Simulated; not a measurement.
# Ca3In2Cl2O5, a composed functional: a self-consistent calculation at fixed positions

Program: an electronic-structure code (development build), plane waves with its own PAW datasets. The cell is a known structure type with other elements put in, at an estimated volume, with no exact symmetry. It was generated, and needn't be a real material.

## Input

Lengths are in Å, energies in eV and positions fractional. Keys for the starting density, mixing and convergence are left out.

```yaml
crystal:
  lattice:
    - [0.00169004, 3.96615674, 0.00145284]
    - [3.96932928, 0.00169004, 0.00077979]
    - [1.98321674, 1.97964789, -11.68649164]
  atoms:
    - { symbol: Ca, position: [0.480254, 0.519867, 0.008633] }
    - { symbol: Ca, position: [0.345703, 0.375581, 0.331458] }
    - { symbol: Ca, position: [0.690815, 0.650614, 0.651534] }
    - { symbol: In, position: [0.056341, 0.063081, 0.840006] }
    - { symbol: In, position: [0.908712, 0.938271, 0.150592] }
    - { symbol: Cl, position: [0.162555, 0.243008, 0.609632] }
    - { symbol: Cl, position: [0.810634, 0.819691, 0.396165] }
    - { symbol: O, position: [0.565541, 0.076926, 0.826388] }
    - { symbol: O, position: [0.039745, 0.566702, 0.79672] }
    - { symbol: O, position: [0.376753, 0.891956, 0.181682] }
    - { symbol: O, position: [0.946118, 0.379123, 0.196923] }
    - { symbol: O, position: [0.044674, 0.040977, 0.990656] }
kpoints:
  mp_grid: { grid: [5, 5, 2], shift: [0.0, 0.5, 0.0] }
magnetization:
  spin_polarized: false
scf:
  occupations: { method: fermi_dirac, width: 0.0117 }
  lower_state_search: "off"
hamiltonian:
  pseudopotentials: { kind: paw }
  xc: { exchange: pbe, correlation: lyp }
basis:
  ecutwfc: 420
```

## Result

- Free energy: -21653.3972 eV per cell, -1804.4498 eV per atom (its zero depends on the PAW datasets)
- Energy extrapolated to zero smearing: -21653.3972 eV per cell
- Valence electrons: 100
- k-points at the start of the run: 26
- Spin: not polarised

Electrons near each atom are the smooth valence density's integral over a sphere (radii in Å: Ca 1.40, In 1.40, Cl 1.28, O 0.95). The spheres may overlap, only waves up to 11 Å⁻¹ are summed, and the values aren't ionic charges.

| Atom | Electrons |
|---|---|
| Ca 1 | 8.32 |
| Ca 2 | 8.42 |
| Ca 3 | 8.47 |
| In 4 | 12.65 |
| In 5 | 12.43 |
| Cl 6 | 6.34 |
| Cl 7 | 6.30 |
| O 8 | 5.76 |
| O 9 | 5.74 |
| O 10 | 5.76 |
| O 11 | 5.75 |
| O 12 | 5.92 |

Long-wave Fourier components of the smooth valence density, as its integral over the cell times exp(-iG·r), in electrons:

| h k l | d, Å | Re | Im |
|---|---|---|---|
| 0 0 1 | 11.688 | 17.6 | -0.09 |
| 0 0 2 | 5.844 | -15.0 | -1.48 |
| 0 1 0 | 3.914 | 8.68 | -0.85 |
| 0 1 1 | 3.913 | 14.4 | -1.08 |
| 1 0 0 | 3.911 | 13.9 | -0.53 |
| 1 0 1 | 3.910 | 6.21 | 0.09 |
| 0 0 3 | 3.896 | -7.47 | 0.44 |
| 0 1 -1 | 3.537 | 9.20 | -1.45 |
| 0 1 2 | 3.536 | 6.46 | 3.54 |
| 1 0 -1 | 3.536 | 6.92 | -5.27 |
| 1 0 2 | 3.534 | 0.71 | -1.59 |
| 0 1 -2 | 3.026 | -8.77 | -1.39 |
| 1 0 -2 | 3.026 | -12.3 | 0.65 |
| 0 1 3 | 3.025 | -14.2 | -0.39 |

This state isn't known to be the ground state.
